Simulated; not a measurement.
# NCl6K2, a composed functional: a self-consistent calculation at fixed positions

Program: an electronic-structure code (development build), plane waves with its own PAW datasets. The cell is a known structure type with other elements put in, then strained and with its atoms displaced. It was generated, and needn't be a real material.

## Input

Lengths are in Å, energies in eV and positions fractional. Keys for the starting density, mixing and convergence are left out.

```yaml
crystal:
  lattice:
    - [0.121322, 4.757084, 4.835232]
    - [4.853592, 0.074045, 4.882509]
    - [4.830016, 4.780784, 0.097621]
  atoms:
    - { symbol: "N", position: [0.98849, 0.979711, 0.031489] }
    - { symbol: Cl, position: [0.763395, 0.274007, 0.237443] }
    - { symbol: Cl, position: [0.186366, 0.821304, 0.261229] }
    - { symbol: Cl, position: [0.191213, 0.731973, 0.827518] }
    - { symbol: Cl, position: [0.792204, 0.221683, 0.736986] }
    - { symbol: Cl, position: [0.232669, 0.220274, 0.769567] }
    - { symbol: Cl, position: [0.751635, 0.755658, 0.242313] }
    - { symbol: K, position: [0.23908, 0.256518, 0.245954] }
    - { symbol: K, position: [0.714261, 0.76896, 0.740572] }
kpoints:
  mp_grid: { grid: [2, 2, 2], shift: [0, 0, 0] }
magnetization:
  spin_polarized: false
scf:
  occupations: { method: fermi_dirac }
hamiltonian:
  pseudopotentials: { kind: paw }
  xc: { exchange: pbesol, correlation: pbesol, exx: { coeff: 0.151 } }
basis:
  ecutwfc: 420
```

## Result

The hybrid ran on the mesh above. Its free energy and density were then corrected to a 4×3×4 mesh, by adding the change that a PBEsol run showed between the two meshes.

- Free energy: -9809.5460 eV per cell, -1089.9496 eV per atom (its zero depends on the PAW datasets)
- Valence electrons: 65
- k-points at the start of the run: 8
- Spin: not polarised

Electrons near each atom are the smooth valence density's integral over a sphere (radii in Å: N 1.02, Cl 1.28, K 1.40). The spheres may overlap, only waves up to 11 Å⁻¹ are summed, and the values aren't ionic charges.

| Atom | Electrons |
|---|---|
| N 1 | 4.18 |
| Cl 2 | 6.04 |
| Cl 3 | 6.09 |
| Cl 4 | 6.06 |
| Cl 5 | 6.06 |
| Cl 6 | 6.06 |
| Cl 7 | 6.07 |
| K 8 | 7.82 |
| K 9 | 7.81 |

Long-wave Fourier components of the smooth valence density, as its integral over the cell times exp(-iG·r), in electrons:

| h k l | d, Å | Re | Im |
|---|---|---|---|
| 1 1 1 | 5.625 | 4.54 | 0.30 |
| 0 1 0 | 5.509 | 8.00 | -0.03 |
| 0 0 1 | 5.475 | 7.11 | -1.48 |
| 1 0 0 | 5.438 | 10.0 | 0.90 |
| 1 1 0 | 4.808 | 0.39 | -0.93 |
| 0 1 1 | 4.779 | 0.52 | 1.73 |
| 1 0 1 | 4.731 | 1.59 | -4.32 |
| 1 2 1 | 3.442 | 6.05 | -1.20 |
| 1 1 2 | 3.397 | 6.67 | 4.12 |
| 2 1 1 | 3.389 | 5.86 | 2.39 |
| 0 1 -1 | 3.355 | 5.70 | 1.21 |
| 1 0 -1 | 3.340 | 6.90 | -0.56 |
| 1 -1 0 | 3.328 | 7.73 | -0.42 |
| 2 2 1 | 2.932 | -2.63 | -0.04 |

This state isn't known to be the ground state.
